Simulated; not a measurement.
# F6Cl2, r2SCAN0: a self-consistent calculation at fixed positions

Program: an electronic-structure code (development build), plane waves with its own PAW datasets. The cell is a known structure type with other elements put in, at an estimated volume. It was generated, and needn't be a real material.

## Input

Lengths are in Å, energies in eV and positions fractional. Keys for the starting density, mixing and convergence are left out.

```yaml
crystal:
  lattice:
    - [2.573518, 3.537075, 0.0]
    - [2.573518, -3.537075, 0.0]
    - [0.0, 0.0, -6.41467]
  atoms:
    - { symbol: F, position: [0.1177, 0.8823, 0.032] }
    - { symbol: F, position: [0.8823, 0.1177, 0.532] }
    - { symbol: F, position: [0.5642, 0.4358, 0.7832] }
    - { symbol: F, position: [0.4358, 0.5642, 0.2832] }
    - { symbol: F, position: [0.2412, 0.7588, 0.6948] }
    - { symbol: F, position: [0.7588, 0.2412, 0.1948] }
    - { symbol: Cl, position: [0.3415, 0.6585, 0.928] }
    - { symbol: Cl, position: [0.6585, 0.3415, 0.428] }
kpoints:
  mp_grid: { grid: [3, 3, 2], shift: [0, 0, 0] }
magnetization:
  spin_polarized: false
scf:
  occupations: { method: cold, width: 0.019 }
hamiltonian:
  pseudopotentials: { kind: paw }
  xc: r2scan0
basis:
  ecutwfc: 500
```

## Result

The hybrid ran on the mesh above. Its free energy and density were then corrected to a 4×4×3 mesh, by adding the change that an r2SCAN run showed between the two meshes.

- Free energy: -7009.1676 eV per cell, -876.1460 eV per atom (its zero depends on the PAW datasets)
- Valence electrons: 56
- k-points at the start of the run: 8
- Spin: not polarised

Electrons near each atom are the smooth valence density's integral over a sphere (radii in Å: F 0.96, Cl 1.28). The spheres may overlap, only waves up to 11 Å⁻¹ are summed, and the values aren't ionic charges.

| Atom | Electrons |
|---|---|
| F 1 | 6.71 |
| F 2 | 6.71 |
| F 3 | 6.70 |
| F 4 | 6.70 |
| F 5 | 6.70 |
| F 6 | 6.70 |
| Cl 7 | 6.71 |
| Cl 8 | 6.71 |

Long-wave Fourier components of the smooth valence density, as the integral over the cell of the density times exp(-iG·r), in electrons:

| h k l | d, Å | Re | Im |
|---|---|---|---|
| 0 1 0 | 4.162 | -6.38 | 0.00 |
| 1 0 0 | 4.162 | -6.38 | 0.00 |
| 1 -1 0 | 3.537 | -5.30 | 0.00 |
| 0 1 1 | 3.491 | -7.42 | 8.45 |
| 0 1 -1 | 3.491 | 7.42 | 8.45 |
| 1 0 1 | 3.491 | 7.42 | -8.45 |
| 1 0 -1 | 3.491 | -7.42 | -8.45 |
| 0 0 2 | 3.207 | -4.16 | -1.49 |
| 1 -1 1 | 3.097 | 4.16 | -6.55 |
| 1 -1 -1 | 3.097 | -4.16 | -6.55 |
| 1 1 0 | 2.574 | 33.8 | 0.00 |
| 0 1 2 | 2.541 | 12.8 | -8.83 |
| 0 1 -2 | 2.541 | 12.8 | 8.83 |
| 1 0 2 | 2.541 | 12.8 | -8.83 |

This state isn't known to be the ground state.
